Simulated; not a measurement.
# Si2SmAg2, a composed functional +U: a self-consistent calculation at fixed positions

Program: an electronic-structure code (development build), plane waves with its own PAW datasets. The cell matches entry 1509716 of the Crystallography Open Database, at 0.975 times its volume per atom.

## Input

Lengths are in Å, energies in eV and positions fractional. Keys for the starting density, mixing and convergence are left out.

```yaml
crystal:
  lattice:
    - [0.0, 4.13396, 0.0]
    - [4.13396, 0.0, 0.0]
    - [2.06698, 2.06698, -5.300076]
  symmetry: { detect: false, time_reversal: true }
  atoms:
    - { symbol: Si, position: [0.378, 0.378, 0.244] }
    - { symbol: Si, position: [0.622, 0.622, 0.756] }
    - { symbol: Sm, position: [0.0, 0.0, 0.0] }
    - { symbol: Ag, position: [0.75, 0.25, 0.5] }
    - { symbol: Ag, position: [0.25, 0.75, 0.5] }
kpoints:
  mp_grid: { grid: [5, 5, 4], shift: [0.0, 0.0, 0.0] }
magnetization:
  spin_polarized: false
scf:
  occupations: { method: fermi_dirac }
hamiltonian:
  pseudopotentials: { kind: paw }
  xc:
    exchange: { pbe: { weight: 1.0, kappa: 1.095, mu: 0.2321 } }
    correlation: pbe
  hubbard:
    projectors: all-electron-ortho-atomic
    sites: [{ species: Sm, l: f, u_eff: 3.14 }]
basis:
  ecutwfc: 420
```

## Result

- Free energy: -24749.5643 eV per cell, -4949.9129 eV per atom (its zero depends on the PAW datasets)
- Energy extrapolated to zero smearing: -24749.5058 eV per cell
- Valence electrons: 62
- k-points at the start of the run: 51
- Spin: not polarised

Electrons near each atom are the smooth valence density's integral over a sphere (radii in Å: Si 1.40, Sm 1.40, Ag 1.40). The spheres may overlap, only waves up to 11 Å⁻¹ are summed, and the values aren't ionic charges.

| Atom | Electrons |
|---|---|
| Si 1 | 3.57 |
| Si 2 | 3.57 |
| Sm 3 | 13.74 |
| Ag 4 | 18.44 |
| Ag 5 | 18.44 |

Eigenvalues of the Hubbard occupation matrices (for one spin):

- Sm 3 4f: 0.00 0.01 0.01 0.01 0.91 0.94 0.95

Long-wave Fourier components of the smooth valence density, as its integral over the cell times exp(-iG·r), in electrons:

| h k l | d, Å | Re | Im |
|---|---|---|---|
| 0 0 1 | 5.300 | -19.9 | 0.00 |
| 0 1 0 | 3.851 | 7.98 | 0.00 |
| 0 1 1 | 3.851 | 7.98 | 0.00 |
| 1 0 0 | 3.851 | 7.98 | 0.00 |
| 1 0 1 | 3.851 | 7.98 | 0.00 |
| 1 1 1 | 2.923 | -14.3 | 0.00 |
| 1 -1 0 | 2.923 | -14.3 | 0.00 |
| 0 1 2 | 2.686 | 8.73 | 0.00 |
| 0 1 -1 | 2.686 | 8.73 | 0.00 |
| 1 0 2 | 2.686 | 8.73 | 0.00 |
| 1 0 -1 | 2.686 | 8.73 | 0.00 |
| 0 0 2 | 2.650 | 29.0 | 0.00 |
| 1 1 0 | 2.560 | 29.4 | 0.00 |
| 1 1 2 | 2.560 | 29.4 | 0.00 |

This state isn't known to be the ground state.
